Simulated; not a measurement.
# NaScSe2, a composed functional: a self-consistent calculation at fixed positions

Program: an electronic-structure code (development build), plane waves with its own PAW datasets. The cell is a known structure type with other elements put in, at an estimated volume, with no exact symmetry. It was generated, and needn't be a real material.

## Input

Lengths are in Å, energies in eV and positions fractional. Keys for the starting density, mixing and convergence are left out.

```yaml
crystal:
  lattice:
    - [1.8663765, 3.27977574, -0.06016231]
    - [-1.90598018, 3.30264151, -0.01704579]
    - [-0.06273959, -2.27264692, 6.75854617]
  atoms:
    - { symbol: Na, position: [0.002815, 0.016507, 0.963944] }
    - { symbol: Sc, position: [0.560081, 0.504884, 0.507733] }
    - { symbol: Se, position: [0.2107, 0.244645, 0.706916] }
    - { symbol: Se, position: [0.751355, 0.811419, 0.262556] }
kpoints:
  mp_grid: { grid: [6, 6, 3], shift: [0.0, 0.0, 0.0] }
magnetization:
  spin_polarized: false
scf:
  occupations: { method: fermi_dirac }
  lower_state_search: "off"
hamiltonian:
  pseudopotentials: { kind: paw }
  xc: { exchange: r2scan, correlation: pbe }
basis:
  ecutwfc: 500
```

## Result

- Free energy: -14591.2926 eV per cell, -3647.8232 eV per atom (its zero depends on the PAW datasets)
- Energy extrapolated to zero smearing: -14591.2926 eV per cell
- Valence electrons: 52
- k-points at the start of the run: 56
- Spin: not polarised

Electrons near each atom are the smooth valence density's integral over a sphere (radii in Å: Na 1.40, Sc 1.40, Se 1.40). The spheres may overlap, only waves up to 11 Å⁻¹ are summed, and the values aren't ionic charges.

| Atom | Electrons |
|---|---|
| Na 1 | 8.34 |
| Sc 2 | 9.68 |
| Se 3 | 15.44 |
| Se 4 | 15.21 |

Long-wave Fourier components of the smooth valence density, as its integral over the cell times exp(-iG·r), in electrons:

| h k l | d, Å | Re | Im |
|---|---|---|---|
| 0 0 1 | 6.730 | -6.56 | 1.74 |
| 0 0 2 | 3.365 | -8.67 | -1.82 |
| 1 1 -1 | 3.260 | -3.52 | 0.62 |
| 0 1 0 | 3.251 | 4.90 | -1.39 |
| 1 0 0 | 3.197 | 3.63 | 2.65 |
| 1 0 -1 | 3.127 | -9.83 | -4.32 |
| 0 1 -1 | 3.120 | -8.81 | 3.99 |
| 1 1 0 | 3.107 | -8.53 | -2.20 |
| 1 1 -2 | 2.787 | 31.3 | -10.4 |
| 0 1 1 | 2.767 | 31.3 | -1.20 |
| 1 0 1 | 2.697 | 30.3 | 3.14 |
| 1 0 -2 | 2.574 | 4.62 | -1.55 |
| 0 1 -2 | 2.540 | 2.44 | -4.61 |
| 1 1 1 | 2.522 | 10.8 | 3.37 |

This state isn't known to be the ground state.
